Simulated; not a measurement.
# Bi2W4O8Li2, revPBE: a self-consistent calculation at fixed positions

Program: an electronic-structure code (development build), plane waves with its own PAW datasets. The cell is a known structure type with other elements put in, at an estimated volume. It was generated, and needn't be a real material.

## Input

Lengths are in Å, energies in eV and positions fractional. Keys for the starting density, mixing and convergence are left out.

```yaml
crystal:
  lattice:
    - [6.922916, 0.0, 0.0]
    - [0.0, 6.922916, 0.0]
    - [0.0, 0.0, 4.363273]
  atoms:
    - { symbol: Bi, position: [0.25, 0.25, 0.4956] }
    - { symbol: Bi, position: [0.75, 0.75, 0.5044] }
    - { symbol: W, position: [0.0, 0.0, 0.0] }
    - { symbol: W, position: [0.5, 0.0, 0.0] }
    - { symbol: W, position: [0.5, 0.5, 0.0] }
    - { symbol: W, position: [0.0, 0.5, 0.0] }
    - { symbol: O, position: [0.25, 0.9778, 0.235] }
    - { symbol: O, position: [0.5222, 0.25, 0.235] }
    - { symbol: O, position: [0.25, 0.5222, 0.235] }
    - { symbol: O, position: [0.9778, 0.25, 0.235] }
    - { symbol: O, position: [0.75, 0.0222, 0.765] }
    - { symbol: O, position: [0.0222, 0.75, 0.765] }
    - { symbol: O, position: [0.75, 0.4778, 0.765] }
    - { symbol: O, position: [0.4778, 0.75, 0.765] }
    - { symbol: Li, position: [0.75, 0.25, 0.5] }
    - { symbol: Li, position: [0.25, 0.75, 0.5] }
kpoints:
  mp_grid: { grid: [3, 3, 4], shift: [0.0, 0.0, 0.0] }
magnetization:
  spin_polarized: false
scf:
  occupations: { method: fermi_dirac }
  lower_state_search: "off"
hamiltonian:
  pseudopotentials: { kind: paw }
  xc: revpbe
basis:
  ecutwfc: 420
```

## Result

- Free energy: -71343.9833 eV per cell, -4458.9990 eV per atom (its zero depends on the PAW datasets)
- Energy extrapolated to zero smearing: -71343.6795 eV per cell
- Valence electrons: 140
- k-points at the start of the run: 9
- Spin: not polarised

Electrons near each atom are the smooth valence density's integral over a sphere (radii in Å: Bi 1.40, W 1.40, O 0.95, Li 1.40). The spheres may overlap, only waves up to 11 Å⁻¹ are summed, and the values aren't ionic charges.

| Atom | Electrons |
|---|---|
| Bi 1 | 12.96 |
| Bi 2 | 12.96 |
| W 3 | 12.69 |
| W 4 | 12.69 |
| W 5 | 12.69 |
| W 6 | 12.69 |
| O 7 | 5.81 |
| O 8 | 5.81 |
| O 9 | 5.81 |
| O 10 | 5.81 |
| O 11 | 5.81 |
| O 12 | 5.81 |
| O 13 | 5.81 |
| O 14 | 5.81 |
| Li 15 | 3.67 |
| Li 16 | 3.67 |

Long-wave Fourier components of the smooth valence density, as its integral over the cell times exp(-iG·r), in electrons:

| h k l | d, Å | Re | Im |
|---|---|---|---|
| 1 1 0 | 4.895 | -12.0 | 0.00 |
| 1 -1 0 | 4.895 | 12.0 | 0.00 |
| 0 0 1 | 4.363 | 17.9 | 0.00 |
| 0 1 1 | 3.691 | -17.0 | 0.00 |
| 0 1 -1 | 3.691 | 17.0 | 0.00 |
| 1 0 1 | 3.691 | -17.0 | 0.00 |
| 1 0 -1 | 3.691 | 17.0 | 0.00 |
| 0 2 0 | 3.462 | 10.8 | 0.00 |
| 2 0 0 | 3.462 | 10.8 | 0.00 |
| 1 1 1 | 3.257 | 13.5 | 0.00 |
| 1 1 -1 | 3.257 | 13.5 | 0.00 |
| 1 -1 1 | 3.257 | -13.5 | 0.00 |
| 1 -1 -1 | 3.257 | -13.5 | 0.00 |
| 0 2 1 | 2.712 | 43.4 | 0.00 |

This state isn't known to be the ground state.
